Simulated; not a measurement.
# BiCm, PBE: a self-consistent calculation at fixed positions

Program: an electronic-structure code (development build), plane waves with its own PAW datasets. The cell matches entry 1527406 of the Crystallography Open Database, at 0.978 times its volume per atom.

## Input

Lengths are in Å, energies in eV and positions fractional. Keys for the starting density, mixing and convergence are left out.

```yaml
crystal:
  lattice:
    - [0.0, 3.140632, 3.140632]
    - [3.140632, 0.0, 3.140632]
    - [3.140632, 3.140632, 0.0]
  atoms:
    - { symbol: Bi, position: [0.0, 0.0, 0.0] }
    - { symbol: Cm, position: [0.5, 0.5, 0.5] }
kpoints:
  mp_grid: { grid: [5, 5, 5], shift: [0.0, 0.0, 0.0] }
magnetization:
  spin_polarized: false
scf:
  occupations: { method: fermi_dirac }
  lower_state_search: "off"
hamiltonian:
  pseudopotentials: { kind: paw }
  xc: pbe
basis:
  ecutwfc: 420
```

## Result

- Free energy: -28587.5301 eV per cell, -14293.7650 eV per atom (its zero depends on the PAW datasets)
- Energy extrapolated to zero smearing: -28587.1600 eV per cell
- Valence electrons: 33
- k-points at the start of the run: 10
- Spin: not polarised

Electrons near each atom are the smooth valence density's integral over a sphere (radii in Å: Bi 1.40, Cm 1.40). The spheres may overlap, only waves up to 11 Å⁻¹ are summed, and the values aren't ionic charges.

| Atom | Electrons |
|---|---|
| Bi 1 | 13.07 |
| Cm 2 | 15.48 |

Long-wave Fourier components of the smooth valence density, as its integral over the cell times exp(-iG·r), in electrons:

| h k l | d, Å | Re | Im |
|---|---|---|---|
| 0 0 1 | 3.627 | -1.88 | 0.00 |
| 0 1 0 | 3.627 | -1.88 | 0.00 |
| 1 0 0 | 3.627 | -1.88 | 0.00 |
| 1 1 1 | 3.627 | -1.88 | 0.00 |
| 0 1 1 | 3.141 | 18.3 | 0.00 |
| 1 0 1 | 3.141 | 18.3 | 0.00 |
| 1 1 0 | 3.141 | 18.3 | 0.00 |
| 0 1 -1 | 2.221 | 11.8 | 0.00 |
| 1 0 -1 | 2.221 | 11.8 | 0.00 |
| 1 1 2 | 2.221 | 11.8 | 0.00 |
| 1 2 1 | 2.221 | 11.8 | 0.00 |
| 1 -1 0 | 2.221 | 11.8 | 0.00 |
| 2 1 1 | 2.221 | 11.8 | 0.00 |
| 0 1 2 | 1.894 | -1.15 | 0.00 |

This state isn't known to be the ground state.
